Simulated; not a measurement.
# Th2H4, r2SCAN: a self-consistent calculation at fixed positions

Program: an electronic-structure code (development build), plane waves with its own PAW datasets. The cell is strained, with displaced atoms. It was generated, and needn't be a real material.

## Input

Lengths are in Å, energies in eV and positions fractional. Keys for the starting density, mixing and convergence are left out.

```yaml
crystal:
  lattice:
    - [-0.017261, 4.081471, 4.996851]
    - [2.026808, -2.038403, 2.48949]
    - [2.023259, 2.027998, -2.495078]
  atoms:
    - { symbol: Th, position: [0.973513, 0.026841, 0.035425] }
    - { symbol: Th, position: [0.508174, 0.494488, 0.49552] }
    - { symbol: H, position: [0.372806, 0.852138, 0.136838] }
    - { symbol: H, position: [0.867443, 0.344341, 0.593469] }
    - { symbol: H, position: [0.122484, 0.603797, 0.389015] }
    - { symbol: H, position: [0.610362, 0.124104, 0.856084] }
kpoints:
  mp_grid: { grid: [3, 5, 5], shift: [0.5, 0.0, 0.5] }
magnetization:
  spin_polarized: false
scf:
  occupations: { method: fermi_dirac }
  lower_state_search: "off"
hamiltonian:
  pseudopotentials: { kind: paw }
  xc: r2scan
basis:
  ecutwfc: 500
```

## Result

- Free energy: -26555.9067 eV per cell, -4425.9844 eV per atom (its zero depends on the PAW datasets)
- Energy extrapolated to zero smearing: -26555.8732 eV per cell
- Valence electrons: 28
- k-points at the start of the run: 38
- Spin: not polarised

Electrons near each atom are the smooth valence density's integral over a sphere (radii in Å: Th 1.40, H 0.66). The spheres may overlap, only waves up to 11 Å⁻¹ are summed, and the values aren't ionic charges.

| Atom | Electrons |
|---|---|
| Th 1 | 8.52 |
| Th 2 | 8.52 |
| H 3 | 0.69 |
| H 4 | 0.74 |
| H 5 | 0.69 |
| H 6 | 0.72 |

Long-wave Fourier components of the smooth valence density, as its integral over the cell times exp(-iG·r), in electrons:

| h k l | d, Å | Re | Im |
|---|---|---|---|
| 1 0 0 | 6.321 | -0.19 | 1.94 |
| 0 1 0 | 3.411 | -0.12 | -1.06 |
| 0 0 1 | 3.404 | -0.40 | -1.28 |
| 2 0 0 | 3.161 | 8.00 | 0.94 |
| 0 1 -1 | 3.151 | 8.07 | 0.25 |
| 1 0 -1 | 3.149 | 7.68 | 1.24 |
| 1 1 0 | 3.141 | 8.22 | -0.08 |
| 1 1 -1 | 3.077 | 0.15 | 1.04 |
| 1 -1 0 | 2.880 | 3.96 | 1.09 |
| 1 0 1 | 2.865 | 4.16 | -0.52 |
| 1 -1 1 | 2.619 | 0.33 | 0.41 |
| 2 1 -1 | 2.495 | 2.33 | 0.29 |
| 2 0 -1 | 2.459 | -0.46 | 1.42 |
| 2 1 0 | 2.448 | 0.03 | 0.62 |

This state isn't known to be the ground state.
